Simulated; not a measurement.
# Te2Yb2Ag2Sb2Ba2, r2SCAN: a self-consistent calculation at fixed positions

Program: an electronic-structure code (development build), plane waves with its own PAW datasets. The cell is a stack of two films. It was generated, and needn't be a real material.

## Input

Lengths are in Å, energies in eV and positions fractional. Keys for the starting density, mixing and convergence are left out.

```yaml
crystal:
  lattice:
    - [4.766376, -0.051605, -0.008108]
    - [2.338495, 4.157006, 0.022756]
    - [-0.030162, 0.115161, 17.957064]
  atoms:
    - { symbol: Te, position: [0.962735, 0.732907, 0.145174] }
    - { symbol: Te, position: [0.286651, 0.117914, 0.35016] }
    - { symbol: Yb, position: [0.276068, 0.047346, 0.046211] }
    - { symbol: Yb, position: [0.608011, 0.421998, 0.253807] }
    - { symbol: Ag, position: [0.528513, 0.14926, 0.617116] }
    - { symbol: Ag, position: [0.505113, 0.17078, 0.916767] }
    - { symbol: Sb, position: [0.843099, 0.465563, 0.474324] }
    - { symbol: Sb, position: [0.163077, 0.831463, 0.762461] }
    - { symbol: Ba, position: [0.827876, 0.496157, 0.764873] }
    - { symbol: Ba, position: [0.199879, 0.802566, 0.482207] }
kpoints:
  mp_grid: { grid: [4, 4, 1], shift: [0.0, 0.0, 0.0] }
magnetization:
  spin_polarized: false
scf:
  occupations: { method: gaussian, width: 0.0134 }
  lower_state_search: standard
hamiltonian:
  pseudopotentials: { kind: paw }
  xc: r2scan
basis:
  ecutwfc: 500
```

## Result

- Free energy: -81736.2280 eV per cell, -8173.6228 eV per atom (its zero depends on the PAW datasets)
- Energy extrapolated to zero smearing: -81736.2276 eV per cell
- Valence electrons: 168
- k-points at the start of the run: 10
- Spin: not polarised

Electrons near each atom are the smooth valence density's integral over a sphere (radii in Å: Te 1.40, Yb 1.40, Ag 1.40, Sb 1.40, Ba 1.40). The spheres may overlap, only waves up to 11 Å⁻¹ are summed, and the values aren't ionic charges.

| Atom | Electrons |
|---|---|
| Te 1 | 14.19 |
| Te 2 | 14.24 |
| Yb 3 | 21.96 |
| Yb 4 | 21.93 |
| Ag 5 | 17.86 |
| Ag 6 | 17.98 |
| Sb 7 | 13.37 |
| Sb 8 | 13.36 |
| Ba 9 | 7.63 |
| Ba 10 | 7.70 |

Long-wave Fourier components of the smooth valence density, as its integral over the cell times exp(-iG·r), in electrons:

| h k l | d, Å | Re | Im |
|---|---|---|---|
| 0 0 1 | 17.956 | 2.70 | -12.7 |
| 0 0 2 | 8.978 | -1.81 | -3.72 |
| 0 0 3 | 5.985 | 2.40 | -2.11 |
| 0 0 4 | 4.489 | 14.7 | -6.77 |
| 0 1 0 | 4.182 | 16.3 | -24.1 |
| 1 0 0 | 4.179 | -23.2 | -13.2 |
| 1 1 0 | 4.103 | -6.89 | -3.65 |
| 0 1 1 | 4.084 | 18.2 | 19.1 |
| 1 0 -1 | 4.079 | -6.17 | -14.2 |
| 1 0 1 | 4.062 | 0.08 | -17.5 |
| 0 1 -1 | 4.061 | 22.6 | -14.5 |
| 1 1 1 | 4.003 | -25.1 | 1.56 |
| 1 1 -1 | 3.997 | 11.2 | 10.3 |
| 0 1 2 | 3.809 | 37.8 | -17.5 |

This state isn't known to be the ground state.
